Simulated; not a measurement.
# Cu2Se2, PBE +U: a self-consistent calculation at fixed positions

Program: an electronic-structure code (development build), plane waves with its own PAW datasets. The cell is a known structure type with other elements put in, at an estimated volume. It was generated, and needn't be a real material.

## Input

Lengths are in Å, energies in eV and positions fractional. Keys for the starting density, mixing and convergence are left out.

```yaml
crystal:
  lattice:
    - [2.85263286, 2.85263286, 0.0]
    - [-2.85263286, 2.85263286, 0.0]
    - [0.0, 0.0, 5.70526572]
  atoms:
    - { symbol: Cu, position: [0.0, 0.0, 0.0], spin: 1.0 }
    - { symbol: Cu, position: [0.5, 0.5, 0.5], spin: 1.0 }
    - { symbol: Se, position: [0.5, 0.0, 0.25] }
    - { symbol: Se, position: [0.0, 0.5, 0.75] }
kpoints:
  mp_grid: { grid: [5, 5, 3], shift: [0.0, 0.0, 0.5] }
magnetization:
  spin_polarized: true
scf:
  occupations: { method: fermi_dirac }
hamiltonian:
  pseudopotentials: { kind: paw }
  xc: pbe
  hubbard:
    sites: [{ species: Cu, l: d, u_eff: 6.42 }]
    projectors: all-electron-ortho-atomic
basis:
  ecutwfc: 420
```

## Result

- Free energy: -24187.2283 eV per cell, -6046.8071 eV per atom (its zero depends on the PAW datasets)
- Energy extrapolated to zero smearing: -24187.1650 eV per cell
- Valence electrons: 70
- k-points at the start of the run: 12
- Spin: collinear, with every site's spin moment under 0.01 μB

Electrons near each atom are the smooth valence density's integral over a sphere (radii in Å: Cu 1.40, Se 1.40). The spheres may overlap, only waves up to 11 Å⁻¹ are summed, and the values aren't ionic charges.

| Atom | Electrons |
|---|---|
| Cu 1 | 18.49 |
| Cu 2 | 18.49 |
| Se 3 | 14.92 |
| Se 4 | 14.92 |

Long-wave Fourier components of the smooth valence density, as the integral over the cell of the density times exp(-iG·r), in electrons:

| h k l | d, Å | Re | Im |
|---|---|---|---|
| 0 1 1 | 3.294 | 30.3 | -22.9 |
| 0 1 -1 | 3.294 | 30.3 | 22.9 |
| 1 0 1 | 3.294 | 30.3 | 22.9 |
| 1 0 -1 | 3.294 | 30.3 | -22.9 |
| 0 0 2 | 2.853 | 7.54 | 0.00 |
| 1 1 0 | 2.853 | 7.55 | 0.00 |
| 1 -1 0 | 2.853 | 7.55 | 0.00 |
| 0 2 0 | 2.017 | 38.7 | 0.00 |
| 1 1 2 | 2.017 | 38.7 | 0.00 |
| 1 1 -2 | 2.017 | 38.7 | 0.00 |
| 1 -1 2 | 2.017 | 38.7 | 0.00 |
| 1 -1 -2 | 2.017 | 38.7 | 0.00 |
| 2 0 0 | 2.017 | 38.7 | 0.00 |
| 0 1 3 | 1.720 | 20.0 | 13.2 |

This state isn't known to be the ground state.
